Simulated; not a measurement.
# S6P2Tl2, r2SCAN: a self-consistent calculation at fixed positions

Program: an electronic-structure code (development build), plane waves with its own PAW datasets. The cell is a slab in vacuum. It was generated, and needn't be a real material.

## Input

Lengths are in Å, energies in eV and positions fractional. Keys for the starting density, mixing and convergence are left out.

```yaml
crystal:
  lattice:
    - [6.811622, 0.0, 0.0]
    - [3.55981, 5.744489, 0.0]
    - [0.0, 0.0, 20.33468917]
  atoms:
    - { symbol: S, position: [0.610769, 0.72255, 0.44783521] }
    - { symbol: S, position: [0.788797, 0.38161, 0.5464889] }
    - { symbol: P, position: [0.855728, 0.331618, 0.46068594] }
    - { symbol: P, position: [0.67495, 0.741138, 0.54934879] }
    - { symbol: Tl, position: [0.308977, 0.379753, 0.56160221] }
    - { symbol: Tl, position: [0.102261, 0.780124, 0.43553154] }
    - { symbol: S, position: [0.141218, 0.231276, 0.41800491] }
    - { symbol: S, position: [0.623164, 0.285633, 0.42532342] }
    - { symbol: S, position: [0.390731, 0.839793, 0.57893987] }
    - { symbol: S, position: [0.823934, 0.872856, 0.58199509] }
kpoints:
  mp_grid: { grid: [3, 3, 1], shift: [0.5, 0.5, 0.0] }
magnetization:
  spin_polarized: false
scf:
  occupations: { method: fermi_dirac }
  lower_state_search: "off"
hamiltonian:
  pseudopotentials: { kind: paw }
  xc: r2scan
efield:
  axis: 3
  dipole_correction: true
basis:
  ecutwfc: 500
```

## Result

- Free energy: -29869.6204 eV per cell, -2986.9620 eV per atom (its zero depends on the PAW datasets)
- Energy extrapolated to zero smearing: -29869.6202 eV per cell
- Valence electrons: 72
- k-points at the start of the run: 5
- Spin: not polarised

Electrons near each atom are the smooth valence density's integral over a sphere (radii in Å: S 1.32, P 1.39, Tl 1.40). The spheres may overlap, only waves up to 11 Å⁻¹ are summed, and the values aren't ionic charges.

| Atom | Electrons |
|---|---|
| S 1 | 5.49 |
| S 2 | 5.98 |
| P 3 | 6.39 |
| P 4 | 6.43 |
| Tl 5 | 11.12 |
| Tl 6 | 11.13 |
| S 7 | 5.54 |
| S 8 | 5.58 |
| S 9 | 5.78 |
| S 10 | 5.71 |

Long-wave Fourier components of the smooth valence density, as its integral over the cell times exp(-iG·r), in electrons:

| h k l | d, Å | Re | Im |
|---|---|---|---|
| 0 0 1 | 20.335 | -64.8 | 0.00 |
| 0 0 2 | 10.167 | 45.9 | 0.03 |
| 0 0 3 | 6.778 | -21.3 | -0.08 |
| 1 1 0 | 5.928 | 1.65 | 2.13 |
| 1 0 0 | 5.790 | 0.58 | -1.39 |
| 0 1 0 | 5.745 | -6.48 | 3.17 |
| 1 1 1 | 5.691 | -3.30 | -6.78 |
| 1 1 -1 | 5.691 | 0.12 | 3.44 |
| 1 0 1 | 5.569 | -0.77 | -4.01 |
| 1 0 -1 | 5.569 | -0.24 | 5.85 |
| 0 1 1 | 5.528 | 5.61 | -3.72 |
| 0 1 -1 | 5.528 | 7.28 | -1.94 |
| 1 1 2 | 5.121 | 4.33 | 9.38 |
| 1 1 -2 | 5.121 | -1.55 | -8.63 |

This state isn't known to be the ground state.
